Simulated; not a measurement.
# Ge2Ag2La2, revPBE: a self-consistent calculation at fixed positions

Program: an electronic-structure code (development build), plane waves with its own PAW datasets. The cell is strained, with displaced atoms. It was generated, and needn't be a real material.

## Input

Lengths are in Å, energies in eV and positions fractional. Keys for the starting density, mixing and convergence are left out.

```yaml
crystal:
  lattice:
    - [2.273391, 3.948166, 0.000443]
    - [-2.268697, 3.945456, 0.001822]
    - [-0.002388, 0.002266, 7.900609]
  atoms:
    - { symbol: Ge, position: [0.34108, 0.371945, 0.462892] }
    - { symbol: Ge, position: [0.68031, 0.627638, 0.93041] }
    - { symbol: Ag, position: [0.343856, 0.337552, 0.988518] }
    - { symbol: Ag, position: [0.708124, 0.650476, 0.522866] }
    - { symbol: La, position: [0.986373, 0.998262, 0.234317] }
    - { symbol: La, position: [0.924673, 0.996799, 0.751512] }
kpoints:
  mp_grid: { grid: [5, 5, 3], shift: [0.5, 0.0, 0.5] }
magnetization:
  spin_polarized: false
scf:
  occupations: { method: methfessel_paxton, width: 0.1861 }
  lower_state_search: "off"
hamiltonian:
  pseudopotentials: { kind: paw }
  xc: revpbe
basis:
  ecutwfc: 420
```

## Result

- Free energy: -36307.3720 eV per cell, -6051.2287 eV per atom (its zero depends on the PAW datasets)
- Energy extrapolated to zero smearing: -36307.3754 eV per cell
- Valence electrons: 88
- k-points at the start of the run: 38
- Spin: not polarised

Electrons near each atom are the smooth valence density's integral over a sphere (radii in Å: Ge 1.40, Ag 1.40, La 1.40). The spheres may overlap, only waves up to 11 Å⁻¹ are summed, and the values aren't ionic charges.

| Atom | Electrons |
|---|---|
| Ge 1 | 12.98 |
| Ge 2 | 13.09 |
| Ag 3 | 18.24 |
| Ag 4 | 18.22 |
| La 5 | 8.17 |
| La 6 | 8.31 |

Long-wave Fourier components of the smooth valence density, as the integral over the cell of the density times exp(-iG·r), in electrons:

| h k l | d, Å | Re | Im |
|---|---|---|---|
| 0 0 1 | 7.901 | 0.23 | 6.44 |
| 0 0 2 | 3.950 | 34.3 | 10.5 |
| 1 1 0 | 3.947 | -11.1 | 5.81 |
| 1 0 0 | 3.939 | -11.9 | 5.94 |
| 0 1 0 | 3.935 | -20.2 | -0.47 |
| 1 1 1 | 3.532 | 7.77 | 1.24 |
| 1 1 -1 | 3.530 | -2.93 | 7.81 |
| 1 0 -1 | 3.525 | 7.08 | -5.46 |
| 1 0 1 | 3.525 | -11.3 | -9.65 |
| 0 1 1 | 3.523 | -4.01 | -11.9 |
| 0 1 -1 | 3.521 | 7.67 | -5.78 |
| 1 1 2 | 2.793 | -24.2 | -0.34 |
| 1 1 -2 | 2.791 | -21.1 | 5.09 |
| 1 0 -2 | 2.790 | -24.8 | 3.81 |

This state isn't known to be the ground state.
